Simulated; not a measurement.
# Sn4Pd4Ce4, PBE: a self-consistent calculation at fixed positions

Program: an electronic-structure code (development build), plane waves with its own PAW datasets. The cell is disordered. It was generated, and needn't be a real material.

## Input

Lengths are in Å, energies in eV and positions fractional. Keys for the starting density, mixing and convergence are left out.

```yaml
crystal:
  lattice:
    - [6.465546, 0.817649, 0.075074]
    - [0.348456, 6.747442, -0.291793]
    - [0.92829, -0.498824, 7.326994]
  atoms:
    - { symbol: Sn, position: [0.567978, 0.785953, 0.522334] }
    - { symbol: Sn, position: [0.493984, 0.60289, 0.82514] }
    - { symbol: Sn, position: [0.291896, 0.869475, 0.125903] }
    - { symbol: Sn, position: [0.905606, 0.466498, 0.925002] }
    - { symbol: Pd, position: [0.734298, 0.135328, 0.975657] }
    - { symbol: Pd, position: [0.57496, 0.559851, 0.196804] }
    - { symbol: Pd, position: [0.876735, 0.785078, 0.21288] }
    - { symbol: Pd, position: [0.049392, 0.810426, 0.8678] }
    - { symbol: Ce, position: [0.315183, 0.144665, 0.817727] }
    - { symbol: Ce, position: [0.014131, 0.537722, 0.519299] }
    - { symbol: Ce, position: [0.467794, 0.184925, 0.357648] }
    - { symbol: Ce, position: [0.9149, 0.060629, 0.562735] }
kpoints:
  mp_grid: { grid: [3, 3, 3], shift: [0.5, 0.0, 0.0] }
magnetization:
  spin_polarized: false
scf:
  occupations: { method: fermi_dirac }
  lower_state_search: "off"
hamiltonian:
  pseudopotentials: { kind: paw }
  xc: pbe
basis:
  ecutwfc: 420
```

## Result

- Free energy: -78292.8973 eV per cell, -6524.4081 eV per atom (its zero depends on the PAW datasets)
- Energy extrapolated to zero smearing: -78292.3773 eV per cell
- Valence electrons: 176
- k-points at the start of the run: 14
- Spin: not polarised

Electrons near each atom are the smooth valence density's integral over a sphere (radii in Å: Sn 1.40, Pd 1.40, Ce 1.40). The spheres may overlap, only waves up to 11 Å⁻¹ are summed, and the values aren't ionic charges.

| Atom | Electrons |
|---|---|
| Sn 1 | 12.45 |
| Sn 2 | 12.33 |
| Sn 3 | 12.40 |
| Sn 4 | 12.41 |
| Pd 5 | 17.19 |
| Pd 6 | 17.32 |
| Pd 7 | 17.29 |
| Pd 8 | 17.38 |
| Ce 9 | 9.37 |
| Ce 10 | 9.39 |
| Ce 11 | 9.38 |
| Ce 12 | 9.37 |

Long-wave Fourier components of the smooth valence density, as its integral over the cell times exp(-iG·r), in electrons:

| h k l | d, Å | Re | Im |
|---|---|---|---|
| 0 0 1 | 7.281 | 29.0 | -1.01 |
| 0 1 0 | 6.602 | 3.93 | 33.0 |
| 1 0 0 | 6.345 | -0.75 | 23.0 |
| 0 1 -1 | 5.238 | -11.8 | 0.52 |
| 1 0 1 | 5.180 | 18.2 | 19.4 |
| 1 1 0 | 5.087 | 10.3 | 0.07 |
| 0 1 1 | 4.604 | 10.9 | 3.92 |
| 1 0 -1 | 4.466 | -3.89 | -9.04 |
| 1 1 1 | 4.210 | 25.7 | 7.01 |
| 1 -1 0 | 4.191 | 6.23 | -15.7 |
| 1 1 -1 | 4.132 | 23.7 | -2.60 |
| 1 -1 1 | 3.953 | -21.2 | -30.6 |
| 0 0 2 | 3.640 | 2.86 | 10.8 |
| 1 0 2 | 3.382 | 14.1 | 18.3 |

This state isn't known to be the ground state.
